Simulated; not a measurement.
# CaMg2Sb2, r2SCAN: a self-consistent calculation at fixed positions

Program: an electronic-structure code (development build), plane waves with its own PAW datasets. The cell is a crystal's, with a point defect. It was generated, and needn't be a real material.

## Input

Lengths are in Å, energies in eV and positions fractional. Keys for the starting density, mixing and convergence are left out.

```yaml
crystal:
  lattice:
    - [4.694218, -0.017792, 0.042268]
    - [-2.362517, 4.041379, -0.013846]
    - [0.068753, 0.013689, 7.454357]
  atoms:
    - { symbol: Ca, position: [0.996378, 0.999725, 0.977658] }
    - { symbol: Mg, position: [0.36147, 0.628806, 0.606149] }
    - { symbol: Sb, position: [0.698346, 0.364705, 0.3652] }
    - { symbol: Sb, position: [0.281052, 0.662089, 0.247088] }
    - { symbol: Mg, position: [0.635556, 0.283796, 0.761846] }
kpoints:
  mp_grid: { grid: [5, 5, 3], shift: [0.0, 0.5, 0.5] }
magnetization:
  spin_polarized: false
scf:
  occupations: { method: fermi_dirac, width: 0.0436 }
  lower_state_search: "off"
hamiltonian:
  pseudopotentials: { kind: paw }
  xc: r2scan
basis:
  ecutwfc: 500
```

## Result

- Free energy: -18671.7515 eV per cell, -3734.3503 eV per atom (its zero depends on the PAW datasets)
- Energy extrapolated to zero smearing: -18671.7451 eV per cell
- Valence electrons: 60
- k-points at the start of the run: 38
- Spin: not polarised

Electrons near each atom are the smooth valence density's integral over a sphere (radii in Å: Ca 1.40, Mg 1.40, Sb 1.40). The spheres may overlap, only waves up to 11 Å⁻¹ are summed, and the values aren't ionic charges.

| Atom | Electrons |
|---|---|
| Ca 1 | 8.37 |
| Mg 2 | 8.92 |
| Sb 3 | 13.24 |
| Sb 4 | 13.34 |
| Mg 5 | 8.98 |

Long-wave Fourier components of the smooth valence density, as the integral over the cell of the density times exp(-iG·r), in electrons:

| h k l | d, Å | Re | Im |
|---|---|---|---|
| 0 0 1 | 7.453 | -6.59 | -7.48 |
| 1 -1 0 | 4.070 | -12.3 | -0.35 |
| 1 0 0 | 4.043 | -9.18 | -0.37 |
| 0 1 0 | 4.032 | -13.3 | -0.91 |
| 0 0 2 | 3.727 | -11.3 | 5.45 |
| 1 -1 1 | 3.593 | 11.5 | 6.82 |
| 1 0 1 | 3.580 | 6.87 | -4.24 |
| 0 1 1 | 3.552 | 21.4 | 6.65 |
| 1 -1 -1 | 3.551 | 7.99 | -7.44 |
| 0 1 -1 | 3.541 | 7.52 | -6.00 |
| 1 0 -1 | 3.528 | 16.6 | 1.33 |
| 1 -1 2 | 2.768 | 29.9 | 0.00 |
| 1 0 2 | 2.765 | -3.56 | 3.41 |
| 0 1 2 | 2.742 | 22.3 | 2.07 |

This state isn't known to be the ground state.
